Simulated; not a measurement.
# O9C3Ca2Na2, r2SCAN: a self-consistent calculation at fixed positions

Program: an electronic-structure code (development build), plane waves with its own PAW datasets. The cell matches entry 7236867 of the Crystallography Open Database, at 0.973 times its volume per atom.

## Input

Lengths are in Å, energies in eV and positions fractional. Keys for the starting density, mixing and convergence are left out.

```yaml
crystal:
  lattice:
    - [-4.927033, 0.0, 0.0]
    - [0.0, -5.483951, 3.531321]
    - [0.0, 5.483951, 3.531321]
  atoms:
    - { symbol: O, position: [0.5, 0.879, 0.2752] }
    - { symbol: O, position: [0.5, 0.2752, 0.879] }
    - { symbol: O, position: [0.2747, 0.87226, 0.56374] }
    - { symbol: O, position: [0.7253, 0.56374, 0.87226] }
    - { symbol: O, position: [0.7253, 0.87226, 0.56374] }
    - { symbol: O, position: [0.2747, 0.56374, 0.87226] }
    - { symbol: C, position: [0.5, 0.8768, 0.4672] }
    - { symbol: C, position: [0.5, 0.4672, 0.8768] }
    - { symbol: O, position: [0.0, 0.0437, 0.0437] }
    - { symbol: O, position: [0.0, 0.2116, 0.4142] }
    - { symbol: O, position: [0.0, 0.4142, 0.2116] }
    - { symbol: C, position: [0.0, 0.2273, 0.2273] }
    - { symbol: Ca, position: [0.0, 0.21475, 0.78111] }
    - { symbol: Ca, position: [0.0, 0.78111, 0.21475] }
    - { symbol: Na, position: [0.5, 0.9293, 0.9293] }
    - { symbol: Na, position: [0.0, 0.6154, 0.6154] }
kpoints:
  mp_grid: { grid: [4, 3, 3], shift: [0.0, 0.0, 0.0] }
magnetization:
  spin_polarized: false
scf:
  occupations: { method: fermi_dirac }
  lower_state_search: "off"
hamiltonian:
  pseudopotentials: { kind: paw }
  xc: r2scan
basis:
  ecutwfc: 500
```

## Result

- Free energy: -12505.2242 eV per cell, -781.5765 eV per atom (its zero depends on the PAW datasets)
- Energy extrapolated to zero smearing: -12505.2242 eV per cell
- Valence electrons: 104
- k-points at the start of the run: 12
- Spin: not polarised

Electrons near each atom are the smooth valence density's integral over a sphere (radii in Å: O 0.95, C 1.06, Ca 1.40, Na 1.40). The spheres may overlap, only waves up to 11 Å⁻¹ are summed, and the values aren't ionic charges.

| Atom | Electrons |
|---|---|
| O 1 | 6.03 |
| O 2 | 6.03 |
| O 3 | 6.03 |
| O 4 | 6.03 |
| O 5 | 6.03 |
| O 6 | 6.03 |
| C 7 | 6.12 |
| C 8 | 6.12 |
| O 9 | 6.01 |
| O 10 | 6.03 |
| O 11 | 6.03 |
| C 12 | 6.11 |
| Ca 13 | 8.47 |
| Ca 14 | 8.47 |
| Na 15 | 8.32 |
| Na 16 | 8.50 |

Long-wave Fourier components of the smooth valence density, as its integral over the cell times exp(-iG·r), in electrons:

| h k l | d, Å | Re | Im |
|---|---|---|---|
| 0 1 0 | 5.938 | 6.86 | 8.27 |
| 0 0 1 | 5.938 | 6.86 | 8.27 |
| 0 1 -1 | 5.484 | -8.89 | 0.00 |
| 1 0 0 | 4.927 | 14.5 | 0.00 |
| 1 0 1 | 3.792 | -9.06 | -11.1 |
| 1 0 -1 | 3.792 | -9.06 | 11.1 |
| 1 1 0 | 3.792 | -9.06 | -11.1 |
| 1 -1 0 | 3.792 | -9.06 | 11.1 |
| 1 1 -1 | 3.665 | 11.6 | 0.00 |
| 1 -1 1 | 3.665 | 11.6 | 0.00 |
| 0 1 1 | 3.531 | -2.18 | -17.2 |
| 0 1 -2 | 3.247 | -1.74 | 10.2 |
| 0 2 -1 | 3.247 | -1.74 | -10.2 |
| 0 2 0 | 2.969 | -1.31 | 8.55 |

This state isn't known to be the ground state.
